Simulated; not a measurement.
# PrTi, a composed functional: a self-consistent calculation at fixed positions

Program: an electronic-structure code (development build), plane waves with its own PAW datasets. The cell is a known structure type with other elements put in, at an estimated volume. It was generated, and needn't be a real material.

## Input

Lengths are in Å, energies in eV and positions fractional. Keys for the starting density, mixing and convergence are left out.

```yaml
crystal:
  lattice:
    - [0.0, 2.80426713, 2.80426713]
    - [2.80426713, 0.0, 2.80426713]
    - [2.80426713, 2.80426713, 0.0]
  atoms:
    - { symbol: Pr, position: [0.0, 0.0, 0.0] }
    - { symbol: Ti, position: [0.5, 0.5, 0.5] }
kpoints:
  mp_grid: { grid: [6, 6, 6], shift: [0.0, 0.0, 0.0] }
magnetization:
  spin_polarized: false
scf:
  occupations: { method: fermi_dirac, width: 0.0793 }
  lower_state_search: "off"
hamiltonian:
  pseudopotentials: { kind: paw }
  xc:
    exchange: { pbe: { weight: 1.0, kappa: 0.981, mu: 0.1058 } }
    correlation: { pbe: { weight: 1.0, beta: 0.046 } }
basis:
  ecutwfc: 420
```

## Result

- Free energy: -9288.9932 eV per cell, -4644.4966 eV per atom (its zero depends on the PAW datasets)
- Energy extrapolated to zero smearing: -9288.8856 eV per cell
- Valence electrons: 25
- k-points at the start of the run: 16
- Spin: not polarised

Electrons near each atom are the smooth valence density's integral over a sphere (radii in Å: Pr 1.40, Ti 1.40). The spheres may overlap, only waves up to 11 Å⁻¹ are summed, and the values aren't ionic charges.

| Atom | Electrons |
|---|---|
| Pr 1 | 10.79 |
| Ti 2 | 11.10 |

Long-wave Fourier components of the smooth valence density, as its integral over the cell times exp(-iG·r), in electrons:

| h k l | d, Å | Re | Im |
|---|---|---|---|
| 0 0 1 | 3.238 | -1.55 | 0.00 |
| 0 1 0 | 3.238 | -1.55 | 0.00 |
| 1 0 0 | 3.238 | -1.55 | 0.00 |
| 1 1 1 | 3.238 | -1.55 | 0.00 |
| 0 1 1 | 2.804 | 11.9 | 0.00 |
| 1 0 1 | 2.804 | 11.9 | 0.00 |
| 1 1 0 | 2.804 | 11.9 | 0.00 |
| 0 1 -1 | 1.983 | 7.11 | 0.00 |
| 1 0 -1 | 1.983 | 7.11 | 0.00 |
| 1 1 2 | 1.983 | 7.11 | 0.00 |
| 1 2 1 | 1.983 | 7.11 | 0.00 |
| 1 -1 0 | 1.983 | 7.11 | 0.00 |
| 2 1 1 | 1.983 | 7.11 | 0.00 |
| 0 1 2 | 1.691 | -2.62 | 0.00 |

This state isn't known to be the ground state.
